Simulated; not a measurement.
# Zr4N4, r2SCAN: a self-consistent calculation at fixed positions

Program: an electronic-structure code (development build), plane waves with its own PAW datasets. The cell is strained, with displaced atoms. It was generated, and needn't be a real material.

## Input

Lengths are in Å, energies in eV and positions fractional. Keys for the starting density, mixing and convergence are left out.

```yaml
crystal:
  lattice:
    - [-2.198498, 4.395429, 2.217583]
    - [2.197992, -2.215323, 4.469876]
    - [2.259592, 2.237994, -0.019464]
  atoms:
    - { symbol: Zr, position: [0.991636, 0.008829, 0.995497] }
    - { symbol: Zr, position: [0.021563, 0.498898, 0.485604] }
    - { symbol: Zr, position: [0.467099, 0.730773, 0.759272] }
    - { symbol: Zr, position: [0.505005, 0.257426, 0.231083] }
    - { symbol: "N", position: [0.243807, 0.391704, 0.864363] }
    - { symbol: "N", position: [0.233788, 0.868585, 0.382315] }
    - { symbol: "N", position: [0.734221, 0.107427, 0.642206] }
    - { symbol: "N", position: [0.746807, 0.627349, 0.122221] }
kpoints:
  mp_grid: { grid: [4, 4, 6], shift: [0.0, 0.0, 0.0] }
magnetization:
  spin_polarized: false
scf:
  occupations: { method: fermi_dirac }
  lower_state_search: "off"
hamiltonian:
  pseudopotentials: { kind: paw }
  xc: r2scan
basis:
  ecutwfc: 500
```

## Result

- Free energy: -18333.4350 eV per cell, -2291.6794 eV per atom (its zero depends on the PAW datasets)
- Energy extrapolated to zero smearing: -18333.4018 eV per cell
- Valence electrons: 68
- k-points at the start of the run: 52
- Spin: not polarised

Electrons near each atom are the smooth valence density's integral over a sphere (radii in Å: Zr 1.40, N 1.02). The spheres may overlap, only waves up to 11 Å⁻¹ are summed, and the values aren't ionic charges.

| Atom | Electrons |
|---|---|
| Zr 1 | 10.55 |
| Zr 2 | 10.73 |
| Zr 3 | 10.73 |
| Zr 4 | 10.54 |
| N 5 | 5.27 |
| N 6 | 5.16 |
| N 7 | 5.12 |
| N 8 | 5.08 |

Long-wave Fourier components of the smooth valence density, as the integral over the cell of the density times exp(-iG·r), in electrons:

| h k l | d, Å | Re | Im |
|---|---|---|---|
| 0 1 0 | 5.378 | -1.67 | 0.25 |
| 1 0 0 | 5.104 | 0.20 | -2.34 |
| 1 -1 0 | 4.048 | -0.67 | 2.32 |
| 1 1 0 | 3.432 | 2.78 | 2.30 |
| 0 0 1 | 3.049 | 1.11 | 0.23 |
| 1 0 1 | 3.023 | 0.31 | 1.06 |
| 0 1 1 | 2.702 | -0.16 | -0.31 |
| 1 -1 1 | 2.700 | -0.94 | -0.49 |
| 0 2 0 | 2.689 | 1.16 | -1.31 |
| 0 1 -1 | 2.606 | 7.58 | -1.09 |
| 1 1 1 | 2.575 | 7.29 | 0.77 |
| 1 -2 0 | 2.558 | 7.34 | -0.40 |
| 2 0 0 | 2.552 | 6.81 | -0.71 |
| 2 -1 0 | 2.467 | 1.64 | 2.18 |

This state isn't known to be the ground state.
